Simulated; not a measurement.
# Fe2Ag4Er4, RPBE: a self-consistent calculation at fixed positions

Program: an electronic-structure code (development build), plane waves with its own PAW datasets. The cell is a known structure type with other elements put in, at an estimated volume. It was generated, and needn't be a real material.

## Input

Lengths are in Å, energies in eV and positions fractional. Keys for the starting density, mixing and convergence are left out.

```yaml
crystal:
  lattice:
    - [0.0, 4.226491, 0.0]
    - [5.335612, -2.113245, 0.0]
    - [-0.493708, 2.113245, -8.899156]
  atoms:
    - { symbol: Fe, position: [0.2715, 0.9142, 0.3712] }
    - { symbol: Fe, position: [0.7285, 0.0858, 0.6288] }
    - { symbol: Ag, position: [0.3537, 0.2705, 0.5631] }
    - { symbol: Ag, position: [0.6463, 0.7295, 0.4369] }
    - { symbol: Ag, position: [0.4951, 0.867, 0.8768] }
    - { symbol: Ag, position: [0.5049, 0.133, 0.1232] }
    - { symbol: Er, position: [0.99902, 0.67164, 0.6736] }
    - { symbol: Er, position: [0.00098, 0.32836, 0.3264] }
    - { symbol: Er, position: [0.18866, 0.26872, 0.8914] }
    - { symbol: Er, position: [0.81134, 0.73128, 0.1086] }
kpoints:
  mp_grid: { grid: [5, 4, 2], shift: [0.0, 0.5, 0.5] }
magnetization:
  spin_polarized: false
scf:
  occupations: { method: fermi_dirac }
  lower_state_search: "off"
hamiltonian:
  pseudopotentials: { kind: paw }
  xc: rpbe
basis:
  ecutwfc: 420
```

## Result

- Free energy: -87753.3311 eV per cell, -8775.3331 eV per atom (its zero depends on the PAW datasets)
- Energy extrapolated to zero smearing: -87752.1003 eV per cell
- Valence electrons: 196
- k-points at the start of the run: 20
- Spin: not polarised

Electrons near each atom are the smooth valence density's integral over a sphere (radii in Å: Fe 1.40, Ag 1.40, Er 1.40). The spheres may overlap, only waves up to 11 Å⁻¹ are summed, and the values aren't ionic charges.

| Atom | Electrons |
|---|---|
| Fe 1 | 15.77 |
| Fe 2 | 15.77 |
| Ag 3 | 18.44 |
| Ag 4 | 18.44 |
| Ag 5 | 18.34 |
| Ag 6 | 18.34 |
| Er 7 | 20.06 |
| Er 8 | 20.06 |
| Er 9 | 20.02 |
| Er 10 | 20.02 |

Long-wave Fourier components of the smooth valence density, as its integral over the cell times exp(-iG·r), in electrons:

| h k l | d, Å | Re | Im |
|---|---|---|---|
| 0 0 1 | 8.899 | -15.7 | 0.00 |
| 0 1 0 | 5.327 | 20.2 | 0.00 |
| 0 1 -1 | 4.687 | 6.89 | 0.00 |
| 0 1 1 | 4.463 | 7.50 | 0.00 |
| 0 0 2 | 4.450 | 8.13 | 0.00 |
| 1 -1 1 | 3.853 | -4.64 | 0.00 |
| 1 0 0 | 3.853 | -4.64 | 0.00 |
| 1 0 1 | 3.820 | 2.46 | 0.00 |
| 1 -1 0 | 3.820 | 2.47 | 0.00 |
| 0 1 -2 | 3.512 | 3.88 | 0.00 |
| 0 1 2 | 3.326 | 5.43 | 0.00 |
| 1 0 -1 | 3.307 | -16.6 | 0.00 |
| 1 -1 2 | 3.307 | -16.6 | 0.00 |
| 1 0 2 | 3.245 | 10.4 | 0.00 |

This state isn't known to be the ground state.
